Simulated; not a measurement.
# In4Ni2S8, a composed functional: a self-consistent calculation at fixed positions

Program: an electronic-structure code (development build), plane waves with its own PAW datasets. The cell matches entry 1538642 of the Crystallography Open Database, at 1.018 times its volume per atom.

## Input

Lengths are in Å, energies in eV and positions fractional. Keys for the starting density, mixing and convergence are left out.

```yaml
crystal:
  lattice:
    - [0.0, 5.29160583, 5.29160583]
    - [5.29160583, 0.0, 5.29160583]
    - [5.29160583, 5.29160583, 0.0]
  atoms:
    - { symbol: In, position: [0.625, 0.625, 0.625] }
    - { symbol: In, position: [0.125, 0.625, 0.625] }
    - { symbol: In, position: [0.625, 0.625, 0.125] }
    - { symbol: In, position: [0.625, 0.125, 0.625] }
    - { symbol: Ni, position: [0.0, 0.0, 0.0] }
    - { symbol: Ni, position: [0.25, 0.25, 0.25] }
    - { symbol: S, position: [0.384, 0.384, 0.384] }
    - { symbol: S, position: [0.402, 0.866, 0.866] }
    - { symbol: S, position: [0.384, 0.384, 0.848] }
    - { symbol: S, position: [0.866, 0.402, 0.866] }
    - { symbol: S, position: [0.848, 0.384, 0.384] }
    - { symbol: S, position: [0.866, 0.866, 0.866] }
    - { symbol: S, position: [0.384, 0.848, 0.384] }
    - { symbol: S, position: [0.866, 0.866, 0.402] }
kpoints:
  mp_grid: { grid: [3, 3, 3], shift: [0.0, 0.0, 0.0] }
magnetization:
  spin_polarized: false
scf:
  occupations: { method: fermi_dirac, width: 0.1346 }
  lower_state_search: "off"
hamiltonian:
  pseudopotentials: { kind: paw }
  xc: { exchange: { slater: 0.83, rpw86: 0.17 }, correlation: vwn5 }
basis:
  ecutwfc: 420
```

## Result

- Free energy: -40634.9030 eV per cell, -2902.4931 eV per atom (its zero depends on the PAW datasets)
- Energy extrapolated to zero smearing: -40634.5144 eV per cell
- Valence electrons: 136
- k-points at the start of the run: 4
- Spin: not polarised

Electrons near each atom are the smooth valence density's integral over a sphere (radii in Å: In 1.40, Ni 1.38, S 1.32). The spheres may overlap, only waves up to 11 Å⁻¹ are summed, and the values aren't ionic charges.

| Atom | Electrons |
|---|---|
| In 1 | 11.59 |
| In 2 | 11.59 |
| In 3 | 11.59 |
| In 4 | 11.59 |
| Ni 5 | 17.19 |
| Ni 6 | 17.19 |
| S 7 | 5.34 |
| S 8 | 5.34 |
| S 9 | 5.34 |
| S 10 | 5.34 |
| S 11 | 5.34 |
| S 12 | 5.34 |
| S 13 | 5.34 |
| S 14 | 5.34 |

Long-wave Fourier components of the smooth valence density, as its integral over the cell times exp(-iG·r), in electrons:

| h k l | d, Å | Re | Im |
|---|---|---|---|
| 0 0 1 | 6.110 | -1.36 | 1.36 |
| 0 1 0 | 6.110 | -1.36 | 1.36 |
| 1 0 0 | 6.110 | -1.36 | 1.36 |
| 1 1 1 | 6.110 | -1.36 | -1.36 |
| 0 1 -1 | 3.742 | 29.9 | 0.00 |
| 1 0 -1 | 3.742 | 29.9 | 0.00 |
| 1 1 2 | 3.742 | 29.9 | 0.00 |
| 1 2 1 | 3.742 | 29.9 | 0.00 |
| 1 -1 0 | 3.742 | 29.9 | 0.00 |
| 2 1 1 | 3.742 | 29.9 | 0.00 |
| 0 1 2 | 3.191 | 24.6 | 24.6 |
| 0 2 1 | 3.191 | 24.6 | 24.6 |
| 1 0 2 | 3.191 | 24.6 | 24.6 |
| 1 1 -1 | 3.191 | 24.6 | -24.6 |

This state isn't known to be the ground state.
